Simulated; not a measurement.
# ClBi2Sn4Tm, r2SCAN: a self-consistent calculation at fixed positions

Program: an electronic-structure code (development build), plane waves with its own PAW datasets. The cell is a known structure type with other elements put in, then strained and with its atoms displaced. It was generated, and needn't be a real material.

## Input

Lengths are in Å, energies in eV and positions fractional. Keys for the starting density, mixing and convergence are left out.

```yaml
crystal:
  lattice:
    - [4.256141, 0.007155, -0.111068]
    - [0.007155, 4.329079, 0.053237]
    - [-0.256953, 0.123162, 10.084778]
  atoms:
    - { symbol: Cl, position: [0.000602, 0.00745, 0.504232] }
    - { symbol: Bi, position: [0.493847, 0.496469, 0.71721] }
    - { symbol: Bi, position: [0.504884, 0.513348, 0.277235] }
    - { symbol: Sn, position: [0.502048, 0.007138, 0.850146] }
    - { symbol: Sn, position: [0.008117, 0.501009, 0.8487] }
    - { symbol: Sn, position: [0.497711, 0.002491, 0.152681] }
    - { symbol: Sn, position: [0.006752, 0.506529, 0.151514] }
    - { symbol: Tm, position: [0.003927, 0.998072, 0.000191] }
kpoints:
  mp_grid: { grid: [4, 4, 2], shift: [0.5, 0.5, 0.0] }
magnetization:
  spin_polarized: false
scf:
  occupations: { method: fermi_dirac }
  lower_state_search: standard
hamiltonian:
  pseudopotentials: { kind: paw }
  xc: r2scan
basis:
  ecutwfc: 500
```

## Result

- Free energy: -62967.3608 eV per cell, -7870.9201 eV per atom (its zero depends on the PAW datasets)
- Energy extrapolated to zero smearing: -62967.2066 eV per cell
- Valence electrons: 116
- k-points at the start of the run: 16
- Spin: not polarised

Electrons near each atom are the smooth valence density's integral over a sphere (radii in Å: Cl 1.28, Bi 1.40, Sn 1.40, Tm 1.40). The spheres may overlap, only waves up to 11 Å⁻¹ are summed, and the values aren't ionic charges.

| Atom | Electrons |
|---|---|
| Cl 1 | 6.14 |
| Bi 2 | 13.33 |
| Bi 3 | 13.42 |
| Sn 4 | 12.93 |
| Sn 5 | 12.94 |
| Sn 6 | 12.97 |
| Sn 7 | 12.99 |
| Tm 8 | 21.94 |

Long-wave Fourier components of the smooth valence density, as its integral over the cell times exp(-iG·r), in electrons:

| h k l | d, Å | Re | Im |
|---|---|---|---|
| 0 0 1 | 10.072 | 40.7 | -0.09 |
| 0 0 2 | 5.036 | -10.5 | -0.96 |
| 0 1 0 | 4.328 | 2.85 | 0.51 |
| 1 0 0 | 4.252 | 2.82 | -1.55 |
| 0 1 1 | 4.013 | 18.9 | 0.31 |
| 1 0 -1 | 3.992 | 16.7 | -1.24 |
| 0 1 -1 | 3.941 | 15.6 | 0.23 |
| 1 0 1 | 3.847 | 17.5 | -0.68 |
| 0 0 3 | 3.357 | -12.2 | 1.25 |
| 1 0 -2 | 3.335 | 37.5 | -0.31 |
| 0 1 2 | 3.323 | 37.3 | -0.06 |
| 0 1 -2 | 3.243 | 36.2 | -0.85 |
| 1 0 2 | 3.169 | 35.4 | 0.10 |
| 1 1 0 | 3.040 | 2.42 | 0.84 |

This state isn't known to be the ground state.
